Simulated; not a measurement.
# Zn4AsP3Yb2, a composed functional +U: a self-consistent calculation at fixed positions

Program: an electronic-structure code (development build), plane waves with its own PAW datasets. The cell is a crystal's, with a point defect. It was generated, and needn't be a real material.

## Input

Lengths are in Å, energies in eV and positions fractional. Keys for the starting density, mixing and convergence are left out.

```yaml
crystal:
  lattice:
    - [5.919798, 3.434863, 0.029522]
    - [-1.991745, 3.466869, 0.039977]
    - [1.95529, 3.522975, 6.585809]
  atoms:
    - { symbol: Zn, position: [0.404304, 0.774715, 0.609558] }
    - { symbol: Zn, position: [0.857696, 0.147907, 0.639658] }
    - { symbol: Zn, position: [0.113736, 0.765955, 0.364963] }
    - { symbol: Zn, position: [0.618337, 0.362575, 0.340412] }
    - { symbol: As, position: [0.002418, 0.42091, 0.251232] }
    - { symbol: P, position: [0.5539, 0.872391, 0.237816] }
    - { symbol: P, position: [0.500793, 0.148773, 0.710258] }
    - { symbol: P, position: [0.963364, 0.623684, 0.751771] }
    - { symbol: Yb, position: [0.992503, 0.931976, 0.01665] }
    - { symbol: Yb, position: [0.484136, 0.523045, 0.977716] }
kpoints:
  mp_grid: { grid: [3, 5, 3], shift: [0.5, 0.0, 0.0] }
magnetization:
  spin_polarized: false
scf:
  occupations: { method: fermi_dirac }
hamiltonian:
  pseudopotentials: { kind: paw }
  xc: { exchange: b88, correlation: pbe }
  hubbard: { projectors: atomic, sites: [{ species: Yb, l: f, u_eff: 7.5 }] }
basis:
  ecutwfc: 420
```

## Result

- Free energy: -48116.5880 eV per cell, -4811.6588 eV per atom (its zero depends on the PAW datasets)
- Energy extrapolated to zero smearing: -48116.5796 eV per cell
- Valence electrons: 126
- k-points at the start of the run: 23
- Spin: not polarised

Electrons near each atom are the smooth valence density's integral over a sphere (radii in Å: Zn 1.40, As 1.40, P 1.39, Yb 1.40). The spheres may overlap, only waves up to 11 Å⁻¹ are summed, and the values aren't ionic charges.

| Atom | Electrons |
|---|---|
| Zn 1 | 11.58 |
| Zn 2 | 11.61 |
| Zn 3 | 11.52 |
| Zn 4 | 11.83 |
| As 5 | 14.71 |
| P 6 | 4.90 |
| P 7 | 5.00 |
| P 8 | 4.66 |
| Yb 9 | 22.45 |
| Yb 10 | 22.23 |

Eigenvalues of the Hubbard occupation matrices (for one spin):

- Yb 9 4f: 0.99 0.99 0.99 0.99 0.99 1.00 1.00
- Yb 10 4f: 0.99 0.99 0.99 1.00 1.00 1.00 1.00

Long-wave Fourier components of the smooth valence density, as its integral over the cell times exp(-iG·r), in electrons:

| h k l | d, Å | Re | Im |
|---|---|---|---|
| 0 0 1 | 6.550 | 14.0 | -11.0 |
| 1 0 1 | 6.088 | 1.11 | -15.7 |
| 1 0 0 | 6.045 | 7.81 | 3.47 |
| 0 1 1 | 3.845 | -5.64 | 19.8 |
| 0 1 0 | 3.802 | -8.15 | 10.6 |
| 1 0 2 | 3.696 | -6.23 | -11.0 |
| 1 0 -1 | 3.667 | 2.88 | 12.5 |
| 1 1 1 | 3.458 | 18.4 | 14.9 |
| 1 -1 0 | 3.446 | 6.53 | 0.23 |
| 2 0 1 | 3.422 | 2.33 | -5.18 |
| 0 0 2 | 3.275 | 12.0 | -0.59 |
| 1 1 2 | 3.086 | 27.1 | 11.5 |
| 1 -1 -1 | 3.066 | 55.1 | -9.44 |
| 2 0 2 | 3.044 | 48.5 | 10.8 |

This state isn't known to be the ground state.
